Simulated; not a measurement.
# Tl2Au2P2Se6N8As2Tb2, r2SCAN: a self-consistent calculation at fixed positions

Program: an electronic-structure code (development build), plane waves with its own PAW datasets. The cell is a stack of two films. It was generated, and needn't be a real material.

## Input

Lengths are in Å, energies in eV and positions fractional. Keys for the starting density, mixing and convergence are left out.

```yaml
crystal:
  lattice:
    - [7.301944, -0.075499, 0.262825]
    - [-2.915979, 5.862146, -0.129418]
    - [0.429476, -0.052565, 11.483779]
  atoms:
    - { symbol: Tl, position: [0.138989, 0.064863, 0.504304] }
    - { symbol: Tl, position: [0.468531, 0.599595, 0.132358] }
    - { symbol: Au, position: [0.243417, 0.915067, 0.164961] }
    - { symbol: Au, position: [0.364741, 0.738139, 0.478134] }
    - { symbol: P, position: [0.661663, 0.213006, 0.330935] }
    - { symbol: P, position: [0.955233, 0.431841, 0.294408] }
    - { symbol: Se, position: [0.55082, 0.394496, 0.465915] }
    - { symbol: Se, position: [0.067359, 0.268986, 0.171684] }
    - { symbol: Se, position: [0.925865, 0.693355, 0.19591] }
    - { symbol: Se, position: [0.559838, 0.150496, 0.115154] }
    - { symbol: Se, position: [0.678858, 0.957555, 0.441332] }
    - { symbol: Se, position: [0.047066, 0.482504, 0.524982] }
    - { symbol: "N", position: [0.057265, 0.46946, 0.785046] }
    - { symbol: "N", position: [0.564778, 0.475354, 0.832216] }
    - { symbol: "N", position: [0.885234, 0.649431, 0.65988] }
    - { symbol: "N", position: [0.390361, 0.65553, 0.953673] }
    - { symbol: "N", position: [0.734393, 0.994133, 0.838183] }
    - { symbol: "N", position: [0.412169, 0.812679, 0.661014] }
    - { symbol: "N", position: [0.901758, 0.802946, 0.954105] }
    - { symbol: "N", position: [0.234578, 0.005997, 0.778672] }
    - { symbol: As, position: [0.143242, 0.736397, 0.72902] }
    - { symbol: As, position: [0.652725, 0.74373, 0.891282] }
    - { symbol: Tb, position: [0.645404, 0.239572, 0.728438] }
    - { symbol: Tb, position: [0.140195, 0.232051, 0.895633] }
kpoints:
  mp_grid: { grid: [3, 3, 2], shift: [0.5, 0.0, 0.5] }
magnetization:
  spin_polarized: false
scf:
  occupations: { method: fermi_dirac }
  lower_state_search: standard
hamiltonian:
  pseudopotentials: { kind: paw }
  xc: r2scan
basis:
  ecutwfc: 500
```

## Result

- Free energy: -116325.6774 eV per cell, -4846.9032 eV per atom (its zero depends on the PAW datasets)
- Valence electrons: 278
- Spin: not polarised

Electrons near each atom are the smooth valence density's integral over a sphere (radii in Å: Tl 1.40, Au 1.40, P 1.39, Se 1.40, N 1.02, As 1.40, Tb 1.40). The spheres may overlap, only waves up to 11 Å⁻¹ are summed, and the values aren't ionic charges.

| Atom | Electrons |
|---|---|
| Tl 1 | 11.20 |
| Tl 2 | 11.28 |
| Au 3 | 18.42 |
| Au 4 | 18.45 |
| P 5 | 5.10 |
| P 6 | 5.34 |
| Se 7 | 15.07 |
| Se 8 | 15.27 |
| Se 9 | 15.58 |
| Se 10 | 15.24 |
| Se 11 | 15.64 |
| Se 12 | 15.23 |
| N 13 | 4.89 |
| N 14 | 4.94 |
| N 15 | 4.55 |
| N 16 | 4.72 |
| N 17 | 5.06 |
| N 18 | 4.65 |
| N 19 | 4.56 |
| N 20 | 4.99 |
| As 21 | 15.88 |
| As 22 | 16.31 |
| Tb 23 | 16.71 |
| Tb 24 | 16.69 |

Long-wave Fourier components of the smooth valence density, as its integral over the cell times exp(-iG·r), in electrons:

| h k l | d, Å | Re | Im |
|---|---|---|---|
| 0 0 1 | 11.461 | -4.71 | 1.14 |
| 1 0 0 | 6.495 | -5.11 | -15.1 |
| 1 -1 0 | 5.856 | -23.0 | -1.22 |
| 0 1 0 | 5.832 | 0.99 | 11.4 |
| 1 0 1 | 5.806 | 0.47 | -0.84 |
| 0 0 2 | 5.730 | 1.59 | -10.7 |
| 1 0 -1 | 5.507 | 9.23 | -0.19 |
| 1 -1 1 | 5.355 | 31.2 | -2.58 |
| 0 1 -1 | 5.214 | 10.9 | 2.73 |
| 0 1 1 | 5.181 | 8.38 | -11.8 |
| 1 -1 -1 | 5.085 | 35.9 | -0.05 |
| 1 0 2 | 4.435 | -46.9 | -16.5 |
| 1 -1 2 | 4.233 | -11.3 | 76.1 |
| 1 0 -2 | 4.171 | -2.21 | 5.99 |

This state isn't known to be the ground state.
